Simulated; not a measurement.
# CaNi5, r2SCAN: a self-consistent calculation at fixed positions

Program: an electronic-structure code (development build), plane waves with its own PAW datasets. The cell is a known structure type with other elements put in, at an estimated volume. It was generated, and needn't be a real material.

## Input

Lengths are in Å, energies in eV and positions fractional. Keys for the starting density, mixing and convergence are left out.

```yaml
crystal:
  lattice:
    - [2.387722, 4.135653, 0.0]
    - [-2.387722, 4.135653, 0.0]
    - [0.0, 0.0, 3.919074]
  atoms:
    - { symbol: Ca, position: [0.0, 0.0, 0.0] }
    - { symbol: Ni, position: [0.5, 0.5, 0.5] }
    - { symbol: Ni, position: [0.5, 0.0, 0.5] }
    - { symbol: Ni, position: [0.0, 0.5, 0.5] }
    - { symbol: Ni, position: [0.3333, 0.3334, 0.0] }
    - { symbol: Ni, position: [0.6666, 0.6667, 0.0] }
kpoints:
  mp_grid: { grid: [4, 4, 5], shift: [0.0, 0.0, 0.5] }
magnetization:
  spin_polarized: false
scf:
  occupations: { method: fermi_dirac }
  lower_state_search: "off"
hamiltonian:
  pseudopotentials: { kind: paw }
  xc: r2scan
basis:
  ecutwfc: 500
```

## Result

- Free energy: -31048.4290 eV per cell, -5174.7382 eV per atom (its zero depends on the PAW datasets)
- Energy extrapolated to zero smearing: -31048.2987 eV per cell
- Valence electrons: 100
- k-points at the start of the run: 21
- Spin: not polarised

Electrons near each atom are the smooth valence density's integral over a sphere (radii in Å: Ca 1.40, Ni 1.38). The spheres may overlap, only waves up to 11 Å⁻¹ are summed, and the values aren't ionic charges.

| Atom | Electrons |
|---|---|
| Ca 1 | 8.76 |
| Ni 2 | 17.93 |
| Ni 3 | 17.93 |
| Ni 4 | 17.93 |
| Ni 5 | 17.89 |
| Ni 6 | 17.89 |

Long-wave Fourier components of the smooth valence density, as its integral over the cell times exp(-iG·r), in electrons:

| h k l | d, Å | Re | Im |
|---|---|---|---|
| 0 1 0 | 4.136 | -23.7 | 0.00 |
| 1 0 0 | 4.136 | -23.7 | 0.00 |
| 1 1 0 | 4.136 | -23.7 | 0.00 |
| 0 0 1 | 3.919 | -8.24 | 0.00 |
| 0 1 1 | 2.845 | 5.36 | 0.00 |
| 0 1 -1 | 2.845 | 5.36 | 0.00 |
| 1 0 1 | 2.845 | 5.36 | 0.00 |
| 1 0 -1 | 2.845 | 5.36 | 0.00 |
| 1 1 1 | 2.845 | 5.37 | 0.00 |
| 1 1 -1 | 2.845 | 5.37 | 0.00 |
| 1 -1 0 | 2.388 | 16.4 | 0.02 |
| 1 2 0 | 2.388 | 16.4 | -0.01 |
| 2 1 0 | 2.388 | 16.4 | 0.01 |
| 0 2 0 | 2.068 | 25.2 | 0.01 |

This state isn't known to be the ground state.
